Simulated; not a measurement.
# Pr2Ni2Si6, r2SCAN: a self-consistent calculation at fixed positions

Program: an electronic-structure code (development build), plane waves with its own PAW datasets. The cell is a known structure type with other elements put in, at an estimated volume. It was generated, and needn't be a real material.

## Input

Lengths are in Å, energies in eV and positions fractional. Keys for the starting density, mixing and convergence are left out.

```yaml
crystal:
  lattice:
    - [4.04922878, 0.0, 0.0]
    - [2.02461388, -10.83255495, 0.0]
    - [0.0, 0.0, -4.06587931]
  atoms:
    - { symbol: Pr, position: [0.33122, 0.33756, 0.5], spin: 2.0 }
    - { symbol: Pr, position: [0.66878, 0.66244, 0.5], spin: -2.0 }
    - { symbol: Ni, position: [0.11061, 0.77878, 0.0], spin: 2.0 }
    - { symbol: Ni, position: [0.88939, 0.22122, 0.0], spin: -2.0 }
    - { symbol: Si, position: [0.05585, 0.8883, 0.5] }
    - { symbol: Si, position: [0.94415, 0.1117, 0.5] }
    - { symbol: Si, position: [0.21787, 0.56426, 0.0] }
    - { symbol: Si, position: [0.78213, 0.43574, 0.0] }
    - { symbol: Si, position: [0.44397, 0.11206, 0.0] }
    - { symbol: Si, position: [0.55603, 0.88794, 0.0] }
kpoints:
  mp_grid: { grid: [5, 2, 5], shift: [0.0, 0.0, 0.0] }
magnetization:
  spin_polarized: true
scf:
  occupations: { method: methfessel_paxton, width: 0.0872 }
hamiltonian:
  pseudopotentials: { kind: paw }
  xc: r2scan
basis:
  ecutwfc: 500
```

## Result

- Free energy: -29428.7339 eV per cell, -2942.8734 eV per atom (its zero depends on the PAW datasets)
- Energy extrapolated to zero smearing: -29428.7336 eV per cell
- Valence electrons: 86
- k-points at the start of the run: 26 (the crystal's symmetry wasn't imposed)
- Spin: collinear
- Total spin moment of the cell: about 0.0 μB

Electrons near each atom are the smooth valence density's integral over a sphere (radii in Å: Pr 1.40, Ni 1.38, Si 1.40). The spheres may overlap, only waves up to 11 Å⁻¹ are summed, and the values aren't ionic charges. The spin moments are the program's own, from other spheres that don't overlap.

| Atom | Electrons | Spin moment, μB |
|---|---|---|
| Pr 1 | 10.50 | 2.04 |
| Pr 2 | 10.50 | -2.04 |
| Ni 3 | 18.10 | 0.00 |
| Ni 4 | 18.10 | 0.00 |
| Si 5 | 3.35 | 0.00 |
| Si 6 | 3.35 | 0.00 |
| Si 7 | 3.54 | 0.00 |
| Si 8 | 3.54 | 0.00 |
| Si 9 | 3.34 | 0.00 |
| Si 10 | 3.34 | 0.00 |

Long-wave Fourier components of the smooth valence density, as the integral over the cell of the density times exp(-iG·r), in electrons:

| h k l | d, Å | Re | Im |
|---|---|---|---|
| 0 1 0 | 10.833 | -1.89 | 0.00 |
| 0 2 0 | 5.416 | -33.9 | 0.00 |
| 0 0 1 | 4.066 | 18.9 | 0.00 |
| 1 0 0 | 3.980 | 16.7 | 0.00 |
| 1 1 0 | 3.980 | 16.7 | 0.00 |
| 0 1 1 | 3.807 | 9.89 | 0.00 |
| 0 1 -1 | 3.807 | 9.89 | 0.00 |
| 0 3 0 | 3.611 | -5.71 | 0.00 |
| 1 -1 0 | 3.532 | -2.58 | 0.00 |
| 1 2 0 | 3.532 | -2.55 | 0.00 |
| 0 2 1 | 3.252 | -19.1 | 0.00 |
| 0 2 -1 | 3.252 | -19.1 | 0.00 |
| 1 -2 0 | 2.958 | -29.9 | 0.00 |
| 1 3 0 | 2.958 | -29.9 | 0.00 |

This state isn't known to be the ground state. An open f shell has many self-consistent states, and a run often ends in a higher one.
